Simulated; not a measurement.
# KTbS2, r2SCAN +U: a self-consistent calculation at fixed positions

Program: an electronic-structure code (development build), plane waves with its own PAW datasets. The cell is strained, with displaced atoms. It was generated, and needn't be a real material.

## Input

Lengths are in Å, energies in eV and positions fractional. Keys for the starting density, mixing and convergence are left out.

```yaml
crystal:
  lattice:
    - [3.901574, -0.133644, 0.001431]
    - [-2.066527, 3.549891, 0.039221]
    - [-1.986791, 1.310862, 7.197222]
  atoms:
    - { symbol: K, position: [0.017985, 0.016238, 0.001579] }
    - { symbol: Tb, position: [0.526162, 0.509668, 0.509575] }
    - { symbol: S, position: [0.207729, 0.72328, 0.713637] }
    - { symbol: S, position: [0.732638, 0.243963, 0.296958] }
kpoints:
  mp_grid: { grid: [6, 5, 3], shift: [0.0, 0.0, 0.0] }
magnetization:
  spin_polarized: true
scf:
  occupations: { method: fermi_dirac, width: 0.0527 }
hamiltonian:
  pseudopotentials: { kind: paw }
  xc: r2scan
  hubbard:
    projectors: all-electron-ortho-atomic
    sites: [{ species: Tb, l: f, u_eff: 5.51 }]
basis:
  ecutwfc: 500
```

## Result

- Free energy: -13319.1662 eV per cell, -3329.7916 eV per atom (its zero depends on the PAW datasets)
- Energy extrapolated to zero smearing: -13319.1662 eV per cell
- Valence electrons: 40
- k-points at the start of the run: 46
- Spin: collinear
- Total spin moment of the cell: about 6.0 μB

Electrons near each atom are the smooth valence density's integral over a sphere (radii in Å: K 1.40, Tb 1.40, S 1.32). The spheres may overlap, only waves up to 11 Å⁻¹ are summed, and the values aren't ionic charges. The spin moments are the program's own, from other spheres that don't overlap.

| Atom | Electrons | Spin moment, μB |
|---|---|---|
| K 1 | 7.89 | 0.00 |
| Tb 2 | 16.72 | 5.98 |
| S 3 | 5.50 | -0.04 |
| S 4 | 5.45 | -0.04 |

Eigenvalues of the Hubbard occupation matrices (spin up; spin down):

- Tb 2 4f: 1.00 1.00 1.00 1.00 1.00 1.00 1.00; 0.00 0.00 0.00 0.01 0.01 0.01 1.00

Long-wave Fourier components of the smooth valence density, as its integral over the cell times exp(-iG·r), in electrons:

| h k l | d, Å | Re | Im |
|---|---|---|---|
| 0 0 1 | 7.183 | -11.8 | 1.01 |
| 0 0 2 | 3.592 | 12.6 | -1.27 |
| 1 -1 -1 | 3.460 | -5.28 | 0.75 |
| 0 1 0 | 3.420 | -7.37 | 0.15 |
| 0 1 1 | 3.331 | 11.7 | -2.54 |
| 1 -1 0 | 3.319 | 11.4 | -1.89 |
| 1 0 0 | 3.272 | -6.09 | 1.49 |
| 1 0 -1 | 3.148 | 11.5 | -3.07 |
| 1 -1 -2 | 2.949 | 20.9 | 0.93 |
| 0 1 -1 | 2.891 | 21.0 | 0.24 |
| 1 0 1 | 2.833 | 19.9 | -2.29 |
| 0 1 2 | 2.737 | -3.36 | 1.46 |
| 1 -1 1 | 2.704 | -4.61 | 1.70 |
| 1 0 -2 | 2.607 | -4.17 | 0.52 |

This state isn't known to be the ground state. An open f shell has many self-consistent states, and a run often ends in a higher one.
